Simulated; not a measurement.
# F8Si6, r2SCAN: a self-consistent calculation at fixed positions

Program: an electronic-structure code (development build), plane waves with its own PAW datasets. The cell is a known structure type with other elements put in, then strained and with its atoms displaced. It was generated, and needn't be a real material.

## Input

Lengths are in Å, energies in eV and positions fractional. Keys for the starting density, mixing and convergence are left out.

```yaml
crystal:
  lattice:
    - [3.891633, 6.765072, -0.018107]
    - [-3.812999, 6.719672, 0.001414]
    - [-0.007464, -0.003685, 2.971189]
  atoms:
    - { symbol: F, position: [0.331559, 0.316853, 0.277916] }
    - { symbol: F, position: [0.670506, 0.651638, 0.752998] }
    - { symbol: F, position: [0.335661, 0.69233, 0.250257] }
    - { symbol: F, position: [0.295785, 0.024734, 0.762089] }
    - { symbol: F, position: [0.972003, 0.338635, 0.227766] }
    - { symbol: F, position: [0.659405, 0.314408, 0.731984] }
    - { symbol: F, position: [0.711209, 0.960575, 0.279772] }
    - { symbol: F, position: [0.044633, 0.661658, 0.782481] }
    - { symbol: Si, position: [0.176934, 0.587781, 0.249094] }
    - { symbol: Si, position: [0.401242, 0.76338, 0.736292] }
    - { symbol: Si, position: [0.222973, 0.167887, 0.246062] }
    - { symbol: Si, position: [0.826199, 0.404627, 0.747029] }
    - { symbol: Si, position: [0.591665, 0.233107, 0.252479] }
    - { symbol: Si, position: [0.765679, 0.820295, 0.751855] }
kpoints:
  mp_grid: { grid: [3, 3, 6], shift: [0.0, 0.0, 0.5] }
magnetization:
  spin_polarized: false
scf:
  occupations: { method: fermi_dirac }
  lower_state_search: "off"
hamiltonian:
  pseudopotentials: { kind: paw }
  xc: r2scan
basis:
  ecutwfc: 500
```

## Result

- Free energy: -10271.3595 eV per cell, -733.6685 eV per atom (its zero depends on the PAW datasets)
- Energy extrapolated to zero smearing: -10271.2493 eV per cell
- Valence electrons: 80
- k-points at the start of the run: 27
- Spin: not polarised

Electrons near each atom are the smooth valence density's integral over a sphere (radii in Å: F 0.96, Si 1.40). The spheres may overlap, only waves up to 11 Å⁻¹ are summed, and the values aren't ionic charges.

| Atom | Electrons |
|---|---|
| F 1 | 6.95 |
| F 2 | 6.98 |
| F 3 | 6.98 |
| F 4 | 6.98 |
| F 5 | 6.98 |
| F 6 | 6.96 |
| F 7 | 6.96 |
| F 8 | 6.97 |
| Si 9 | 5.43 |
| Si 10 | 5.32 |
| Si 11 | 5.53 |
| Si 12 | 5.64 |
| Si 13 | 4.93 |
| Si 14 | 5.04 |

Long-wave Fourier components of the smooth valence density, as its integral over the cell times exp(-iG·r), in electrons:

| h k l | d, Å | Re | Im |
|---|---|---|---|
| 1 1 0 | 6.742 | -5.35 | -0.85 |
| 1 0 0 | 6.723 | -5.40 | -0.74 |
| 0 1 0 | 6.656 | -7.13 | 0.05 |
| 2 1 0 | 3.902 | -8.17 | 0.49 |
| 1 2 0 | 3.863 | -7.67 | 1.69 |
| 1 -1 0 | 3.852 | -6.21 | -0.88 |
| 2 2 0 | 3.371 | -12.9 | -0.52 |
| 2 0 0 | 3.362 | -13.5 | -0.79 |
| 0 2 0 | 3.328 | -11.1 | 0.06 |
| 0 0 1 | 2.971 | -0.29 | 0.08 |
| 1 0 -1 | 2.723 | 9.51 | -0.43 |
| 1 1 -1 | 2.721 | -8.38 | -2.95 |
| 1 1 1 | 2.716 | 7.59 | -0.15 |
| 0 1 1 | 2.716 | -8.26 | 0.38 |

This state isn't known to be the ground state.
